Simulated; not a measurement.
# MgCl2, a composed functional: a self-consistent calculation at fixed positions

Program: an electronic-structure code (development build), plane waves with its own PAW datasets. The cell is a known structure type with other elements put in, at an estimated volume. It was generated, and needn't be a real material.

## Input

Lengths are in Å, energies in eV and positions fractional. Keys for the starting density, mixing and convergence are left out.

```yaml
crystal:
  lattice:
    - [3.641857, 0.0, 0.0]
    - [-1.820929, 3.153944, 0.0]
    - [0.0, 0.0, 5.983734]
  atoms:
    - { symbol: Mg, position: [0.0, 0.0, 0.0] }
    - { symbol: Cl, position: [0.33333, 0.66667, 0.25] }
    - { symbol: Cl, position: [0.66667, 0.33333, 0.75] }
kpoints:
  mp_grid: { grid: [6, 6, 3], shift: [0.0, 0.0, 0.0] }
magnetization:
  spin_polarized: false
scf:
  occupations: { method: fermi_dirac, width: 0.1355 }
  lower_state_search: "off"
hamiltonian:
  pseudopotentials: { kind: paw }
  xc: { exchange: { rpw86: 0.55, b88: 0.45 }, correlation: pbe }
basis:
  ecutwfc: 420
```

## Result

- Free energy: -4115.2420 eV per cell, -1371.7473 eV per atom (its zero depends on the PAW datasets)
- Energy extrapolated to zero smearing: -4115.2420 eV per cell
- Valence electrons: 24
- k-points at the start of the run: 17
- Spin: not polarised

Electrons near each atom are the smooth valence density's integral over a sphere (radii in Å: Mg 1.40, Cl 1.28). The spheres may overlap, only waves up to 11 Å⁻¹ are summed, and the values aren't ionic charges.

| Atom | Electrons |
|---|---|
| Mg 1 | 8.86 |
| Cl 2 | 6.24 |
| Cl 3 | 6.24 |

Long-wave Fourier components of the smooth valence density, as its integral over the cell times exp(-iG·r), in electrons:

| h k l | d, Å | Re | Im |
|---|---|---|---|
| 0 0 1 | 5.984 | 8.73 | 0.00 |
| 0 1 0 | 3.154 | 3.39 | 0.00 |
| 1 0 0 | 3.154 | 3.39 | 0.00 |
| 1 -1 0 | 3.154 | 3.39 | 0.00 |
| 0 0 2 | 2.992 | 0.02 | 0.00 |
| 0 1 1 | 2.790 | 12.3 | 0.00 |
| 0 1 -1 | 2.790 | 1.30 | 0.00 |
| 1 0 1 | 2.790 | 1.30 | 0.00 |
| 1 0 -1 | 2.790 | 12.3 | 0.00 |
| 1 -1 1 | 2.790 | 12.3 | 0.00 |
| 1 -1 -1 | 2.790 | 1.30 | 0.00 |
| 0 1 2 | 2.171 | 7.99 | 0.00 |
| 0 1 -2 | 2.171 | 7.73 | 0.00 |
| 1 0 2 | 2.171 | 7.73 | 0.00 |

This state isn't known to be the ground state.
